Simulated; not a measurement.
# ReO3, a composed functional: a self-consistent calculation at fixed positions

Program: an electronic-structure code (development build), plane waves with its own PAW datasets. The cell is a slab in vacuum. It was generated, and needn't be a real material.

## Input

Lengths are in Å, energies in eV and positions fractional. Keys for the starting density, mixing and convergence are left out.

```yaml
crystal:
  lattice:
    - [3.734045, 0.0, 0.0]
    - [-0.185422, 3.688039, 0.0]
    - [0.0, 0.0, 11.902396]
  atoms:
    - { symbol: Re, position: [0.025434, 0.97601, 0.242118] }
    - { symbol: O, position: [0.47969, 0.959061, 0.22939] }
    - { symbol: O, position: [0.012225, 0.469329, 0.237169] }
    - { symbol: O, position: [0.95793, 0.973525, 0.078523] }
kpoints:
  mp_grid: { grid: [5, 5, 1], shift: [0.0, 0.0, 0.0] }
magnetization:
  spin_polarized: false
scf:
  occupations: { method: gaussian, width: 0.154 }
  lower_state_search: "off"
hamiltonian:
  pseudopotentials: { kind: paw }
  xc: { exchange: r2scan, correlation: pbe }
basis:
  ecutwfc: 500
```

## Result

- Free energy: -12579.4411 eV per cell, -3144.8603 eV per atom (its zero depends on the PAW datasets)
- Energy extrapolated to zero smearing: -12579.4182 eV per cell
- Valence electrons: 33
- k-points at the start of the run: 13
- Spin: not polarised

Electrons near each atom are the smooth valence density's integral over a sphere (radii in Å: Re 1.40, O 0.95). The spheres may overlap, only waves up to 11 Å⁻¹ are summed, and the values aren't ionic charges.

| Atom | Electrons |
|---|---|
| Re 1 | 14.84 |
| O 2 | 5.91 |
| O 3 | 5.89 |
| O 4 | 5.43 |

Long-wave Fourier components of the smooth valence density, as its integral over the cell times exp(-iG·r), in electrons:

| h k l | d, Å | Re | Im |
|---|---|---|---|
| 0 0 1 | 11.902 | 7.34 | -28.7 |
| 0 0 2 | 5.951 | -20.1 | -8.32 |
| 0 0 3 | 3.967 | -4.14 | 14.6 |
| 1 0 0 | 3.729 | 14.3 | -1.27 |
| 0 1 0 | 3.688 | 14.1 | 2.54 |
| 1 0 1 | 3.559 | 2.49 | -10.5 |
| 1 0 -1 | 3.559 | 6.24 | 12.3 |
| 0 1 1 | 3.523 | 6.93 | -10.3 |
| 0 1 -1 | 3.523 | 2.84 | 12.0 |
| 1 0 2 | 3.160 | -5.36 | -1.20 |
| 1 0 -2 | 3.160 | -6.62 | 7.03 |
| 0 1 2 | 3.135 | -4.70 | -6.11 |
| 0 1 -2 | 3.135 | -6.50 | 3.94 |
| 0 0 4 | 2.976 | 14.2 | 1.01 |

This state isn't known to be the ground state.
